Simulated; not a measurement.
# PbCu6O8, a composed functional: a self-consistent calculation at fixed positions

Program: an electronic-structure code (development build), plane waves with its own PAW datasets. The cell is strained, with displaced atoms. It was generated, and needn't be a real material.

## Input

Lengths are in Å, energies in eV and positions fractional. Keys for the starting density, mixing and convergence are left out.

```yaml
crystal:
  lattice:
    - [0.024087, 4.732045, 4.556934]
    - [4.71594, 0.028328, 4.552694]
    - [4.728566, 4.74043, 0.015701]
  atoms:
    - { symbol: Pb, position: [0.02718, 0.993604, 0.968278] }
    - { symbol: Cu, position: [0.970393, 0.016666, 0.505779] }
    - { symbol: Cu, position: [0.529791, 0.502372, 0.992014] }
    - { symbol: Cu, position: [0.518993, 0.001494, 0.979164] }
    - { symbol: Cu, position: [0.025836, 0.473205, 0.47073] }
    - { symbol: Cu, position: [0.531788, 0.017935, 0.497283] }
    - { symbol: Cu, position: [0.02968, 0.509256, 0.995471] }
    - { symbol: O, position: [0.157712, 0.100662, 0.169673] }
    - { symbol: O, position: [0.43659, 0.858079, 0.862874] }
    - { symbol: O, position: [0.130186, 0.138515, 0.552583] }
    - { symbol: O, position: [0.873401, 0.45572, 0.821849] }
    - { symbol: O, position: [0.574553, 0.166801, 0.142767] }
    - { symbol: O, position: [0.850156, 0.868307, 0.853522] }
    - { symbol: O, position: [0.146206, 0.539616, 0.16645] }
    - { symbol: O, position: [0.848733, 0.845906, 0.448012] }
kpoints:
  mp_grid: { grid: [4, 4, 4], shift: [0.0, 0.0, 0.0] }
magnetization:
  spin_polarized: false
scf:
  occupations: { method: fermi_dirac, width: 0.0756 }
  lower_state_search: "off"
hamiltonian:
  pseudopotentials: { kind: paw }
  xc:
    exchange: { pbe: { weight: 1.0, kappa: 1.277, mu: 0.1334 } }
    correlation: lyp
basis:
  ecutwfc: 420
```

## Result

- Free energy: -55765.9836 eV per cell, -3717.7322 eV per atom (its zero depends on the PAW datasets)
- Energy extrapolated to zero smearing: -55765.9309 eV per cell
- Valence electrons: 176
- k-points at the start of the run: 36
- Spin: not polarised

Electrons near each atom are the smooth valence density's integral over a sphere (radii in Å: Pb 1.40, Cu 1.40, O 0.95). The spheres may overlap, only waves up to 11 Å⁻¹ are summed, and the values aren't ionic charges.

| Atom | Electrons |
|---|---|
| Pb 1 | 12.00 |
| Cu 2 | 19.63 |
| Cu 3 | 19.25 |
| Cu 4 | 19.26 |
| Cu 5 | 19.85 |
| Cu 6 | 19.13 |
| Cu 7 | 18.90 |
| O 8 | 5.59 |
| O 9 | 5.69 |
| O 10 | 5.70 |
| O 11 | 5.58 |
| O 12 | 5.60 |
| O 13 | 5.71 |
| O 14 | 5.80 |
| O 15 | 5.65 |

Long-wave Fourier components of the smooth valence density, as the integral over the cell of the density times exp(-iG·r), in electrons:

| h k l | d, Å | Re | Im |
|---|---|---|---|
| 1 1 1 | 5.404 | 19.8 | -1.10 |
| 0 0 1 | 5.380 | 18.9 | 2.55 |
| 1 0 0 | 5.368 | 21.3 | 4.22 |
| 0 1 0 | 5.361 | 21.6 | -4.60 |
| 1 0 1 | 4.722 | -37.7 | -5.74 |
| 0 1 1 | 4.710 | -34.7 | 13.9 |
| 1 1 0 | 4.547 | -32.3 | 7.86 |
| 1 1 2 | 3.348 | -17.0 | -1.15 |
| 1 -1 0 | 3.322 | -19.3 | 9.09 |
| 2 1 1 | 3.282 | -15.9 | 15.0 |
| 1 2 1 | 3.275 | -20.4 | -12.2 |
| 0 1 -1 | 3.268 | -17.8 | 2.36 |
| 1 0 -1 | 3.267 | -18.7 | -1.17 |
| 2 1 2 | 2.847 | -4.74 | 3.11 |

This state isn't known to be the ground state.
